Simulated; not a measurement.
# NaBr6YTa2, a composed functional: a self-consistent calculation at fixed positions

Program: an electronic-structure code (development build), plane waves with its own PAW datasets. The cell is a known structure type with other elements put in, then strained and with its atoms displaced. It was generated, and needn't be a real material.

## Input

Lengths are in Å, energies in eV and positions fractional. Keys for the starting density, mixing and convergence are left out.

```yaml
crystal:
  lattice:
    - [-0.026044, 5.091118, 5.212039]
    - [5.050601, 0.025623, 5.160372]
    - [5.151949, 5.140799, -0.075725]
  atoms:
    - { symbol: Na, position: [0.498465, 0.523878, 0.492498] }
    - { symbol: Br, position: [0.740912, 0.27452, 0.228763] }
    - { symbol: Br, position: [0.252446, 0.737812, 0.269296] }
    - { symbol: Br, position: [0.263521, 0.762055, 0.751653] }
    - { symbol: Br, position: [0.756532, 0.242873, 0.745451] }
    - { symbol: Br, position: [0.229134, 0.243554, 0.741363] }
    - { symbol: Br, position: [0.765824, 0.775494, 0.209016] }
    - { symbol: "Y", position: [0.00983, 0.987574, 0.000529] }
    - { symbol: Ta, position: [0.231788, 0.26022, 0.227688] }
    - { symbol: Ta, position: [0.792421, 0.721935, 0.755621] }
kpoints:
  mp_grid: { grid: [3, 3, 3], shift: [0.0, 0.0, 0.5] }
magnetization:
  spin_polarized: false
scf:
  occupations: { method: gaussian, width: 0.0146 }
  lower_state_search: "off"
hamiltonian:
  pseudopotentials: { kind: paw }
  xc:
    exchange: { pbe: { weight: 1.0, kappa: 0.649, mu: 0.2763 } }
    correlation: { pbe: { weight: 1.0, beta: 0.046 } }
basis:
  ecutwfc: 420
```

## Result

- Free energy: -42298.7692 eV per cell, -4229.8769 eV per atom (its zero depends on the PAW datasets)
- Energy extrapolated to zero smearing: -42298.7681 eV per cell
- Valence electrons: 88
- k-points at the start of the run: 14
- Spin: not polarised

Electrons near each atom are the smooth valence density's integral over a sphere (radii in Å: Na 1.40, Br 1.40, Y 1.40, Ta 1.40). The spheres may overlap, only waves up to 11 Å⁻¹ are summed, and the values aren't ionic charges.

| Atom | Electrons |
|---|---|
| Na 1 | 8.65 |
| Br 2 | 6.13 |
| Br 3 | 6.17 |
| Br 4 | 6.23 |
| Br 5 | 6.15 |
| Br 6 | 6.17 |
| Br 7 | 6.24 |
| Y 8 | 9.41 |
| Ta 9 | 10.58 |
| Ta 10 | 10.58 |

Long-wave Fourier components of the smooth valence density, as its integral over the cell times exp(-iG·r), in electrons:

| h k l | d, Å | Re | Im |
|---|---|---|---|
| 0 0 1 | 6.029 | 3.60 | -0.04 |
| 1 0 0 | 5.951 | 5.20 | -0.90 |
| 1 1 1 | 5.914 | -0.72 | 0.83 |
| 0 1 0 | 5.873 | -1.32 | 1.68 |
| 1 1 0 | 5.223 | 6.90 | -1.13 |
| 0 1 1 | 5.113 | 6.70 | -0.62 |
| 1 0 1 | 5.103 | 7.19 | 3.38 |
| 1 0 -1 | 3.699 | 21.6 | -0.87 |
| 0 1 -1 | 3.658 | 21.1 | -1.37 |
| 2 1 1 | 3.642 | 20.5 | -2.74 |
| 1 1 2 | 3.639 | 20.7 | 3.56 |
| 1 2 1 | 3.609 | 21.4 | 1.61 |
| 1 -1 0 | 3.586 | 20.2 | -1.19 |
| 1 1 -1 | 3.166 | -3.67 | 1.70 |

This state isn't known to be the ground state.
